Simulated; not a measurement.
# CuDy, r2SCAN: a self-consistent calculation at fixed positions

Program: an electronic-structure code (development build), plane waves with its own PAW datasets. The cell is a known structure type with other elements put in, at an estimated volume. It was generated, and needn't be a real material.

## Input

Lengths are in Å, energies in eV and positions fractional. Keys for the starting density, mixing and convergence are left out.

```yaml
crystal:
  lattice:
    - [3.5170916, 0.0, 0.0]
    - [0.0, 3.5170916, 0.0]
    - [0.0, 0.0, 3.49441916]
  atoms:
    - { symbol: Cu, position: [0.5, 0.5, 0.5], spin: 1.0 }
    - { symbol: Dy, position: [0.0, 0.0, 0.0], spin: 5.0 }
kpoints:
  mp_grid: { grid: [5, 5, 5], shift: [0.5, 0.5, 0.0] }
magnetization:
  spin_polarized: true
scf:
  occupations: { method: fermi_dirac, width: 0.0218 }
hamiltonian:
  pseudopotentials: { kind: paw }
  xc: r2scan
basis:
  ecutwfc: 500
```

## Result

- Free energy: -17249.7935 eV per cell, -8624.8967 eV per atom (its zero depends on the PAW datasets)
- Energy extrapolated to zero smearing: -17249.7904 eV per cell
- Valence electrons: 39
- k-points at the start of the run: 63 (the crystal's symmetry wasn't imposed)
- Spin: collinear
- Total spin moment of the cell: about 5.0 μB

Electrons near each atom are the smooth valence density's integral over a sphere (radii in Å: Cu 1.40, Dy 1.40). The spheres may overlap, only waves up to 11 Å⁻¹ are summed, and the values aren't ionic charges. The spin moments are the program's own, from other spheres that don't overlap.

| Atom | Electrons | Spin moment, μB |
|---|---|---|
| Cu 1 | 18.40 | 0.04 |
| Dy 2 | 17.69 | 4.81 |

Long-wave Fourier components of the smooth valence density, as its integral over the cell times exp(-iG·r), in electrons:

| h k l | d, Å | Re | Im |
|---|---|---|---|
| 0 1 0 | 3.517 | -1.71 | 0.00 |
| 1 0 0 | 3.517 | -1.71 | 0.00 |
| 0 0 1 | 3.494 | -1.71 | 0.00 |
| 1 1 0 | 2.487 | 24.0 | 0.00 |
| 1 -1 0 | 2.487 | 24.0 | 0.00 |
| 0 1 1 | 2.479 | 23.9 | 0.00 |
| 0 1 -1 | 2.479 | 23.9 | 0.00 |
| 1 0 1 | 2.479 | 23.9 | 0.00 |
| 1 0 -1 | 2.479 | 23.9 | 0.00 |
| 1 1 1 | 2.026 | -2.60 | 0.00 |
| 1 1 -1 | 2.026 | -2.59 | 0.00 |
| 1 -1 1 | 2.026 | -2.60 | 0.00 |
| 1 -1 -1 | 2.026 | -2.59 | 0.00 |
| 0 2 0 | 1.758 | 17.4 | 0.00 |

This state isn't known to be the ground state. An open f shell has many self-consistent states, and a run often ends in a higher one.
